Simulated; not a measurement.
# In2Ge2O7, r2SCAN: a self-consistent calculation at fixed positions

Program: an electronic-structure code (development build), plane waves with its own PAW datasets. The cell is disordered. It was generated, and needn't be a real material.

## Input

Lengths are in Å, energies in eV and positions fractional. Keys for the starting density, mixing and convergence are left out.

```yaml
crystal:
  lattice:
    - [5.51787, 0.466775, 0.92478]
    - [-0.342243, 5.124477, 0.174533]
    - [-0.419327, 0.675339, 5.097646]
  atoms:
    - { symbol: In, position: [0.29604, 0.243362, 0.631139] }
    - { symbol: In, position: [0.611026, 0.720951, 0.520062] }
    - { symbol: Ge, position: [0.277794, 0.988053, 0.175183] }
    - { symbol: Ge, position: [0.076975, 0.742493, 0.69201] }
    - { symbol: O, position: [0.385157, 0.62325, 0.96901] }
    - { symbol: O, position: [0.859158, 0.348173, 0.781926] }
    - { symbol: O, position: [0.720972, 0.638729, 0.049706] }
    - { symbol: O, position: [0.865094, 0.032599, 0.19169] }
    - { symbol: O, position: [0.095246, 0.404708, 0.058897] }
    - { symbol: O, position: [0.698339, 0.006969, 0.877427] }
    - { symbol: O, position: [0.603458, 0.277188, 0.104776] }
kpoints:
  mp_grid: { grid: [3, 4, 4], shift: [0.0, 0.0, 0.0] }
magnetization:
  spin_polarized: false
scf:
  occupations: { method: cold, width: 0.2162 }
  lower_state_search: "off"
hamiltonian:
  pseudopotentials: { kind: paw }
  xc: r2scan
basis:
  ecutwfc: 500
```

## Result

- Free energy: -23781.6948 eV per cell, -2161.9723 eV per atom (its zero depends on the PAW datasets)
- Energy extrapolated to zero smearing: -23781.6940 eV per cell
- Valence electrons: 96
- k-points at the start of the run: 26
- Spin: not polarised

Electrons near each atom are the smooth valence density's integral over a sphere (radii in Å: In 1.40, Ge 1.40, O 0.95). The spheres may overlap, only waves up to 11 Å⁻¹ are summed, and the values aren't ionic charges.

| Atom | Electrons |
|---|---|
| In 1 | 11.31 |
| In 2 | 11.24 |
| Ge 3 | 12.57 |
| Ge 4 | 12.60 |
| O 5 | 5.39 |
| O 6 | 5.35 |
| O 7 | 5.32 |
| O 8 | 5.35 |
| O 9 | 5.34 |
| O 10 | 5.32 |
| O 11 | 5.29 |

Long-wave Fourier components of the smooth valence density, as its integral over the cell times exp(-iG·r), in electrons:

| h k l | d, Å | Re | Im |
|---|---|---|---|
| 1 0 0 | 5.589 | -2.09 | -5.49 |
| 0 1 0 | 5.064 | 4.66 | 6.34 |
| 0 0 1 | 5.063 | 10.3 | 7.47 |
| 1 0 1 | 3.935 | 1.52 | 11.0 |
| 0 1 1 | 3.926 | -4.08 | -18.6 |
| 1 1 0 | 3.767 | -5.10 | -4.38 |
| 1 -1 0 | 3.739 | 3.44 | -4.87 |
| 1 0 -1 | 3.593 | 0.91 | -3.42 |
| 1 1 1 | 3.335 | -5.26 | -3.12 |
| 0 1 -1 | 3.313 | 4.07 | 4.44 |
| 1 -1 -1 | 3.103 | -9.09 | 6.09 |
| 1 -1 1 | 2.921 | -11.2 | -0.26 |
| 2 0 0 | 2.795 | -13.3 | -6.74 |
| 1 1 -1 | 2.784 | 18.8 | 2.17 |

This state isn't known to be the ground state.
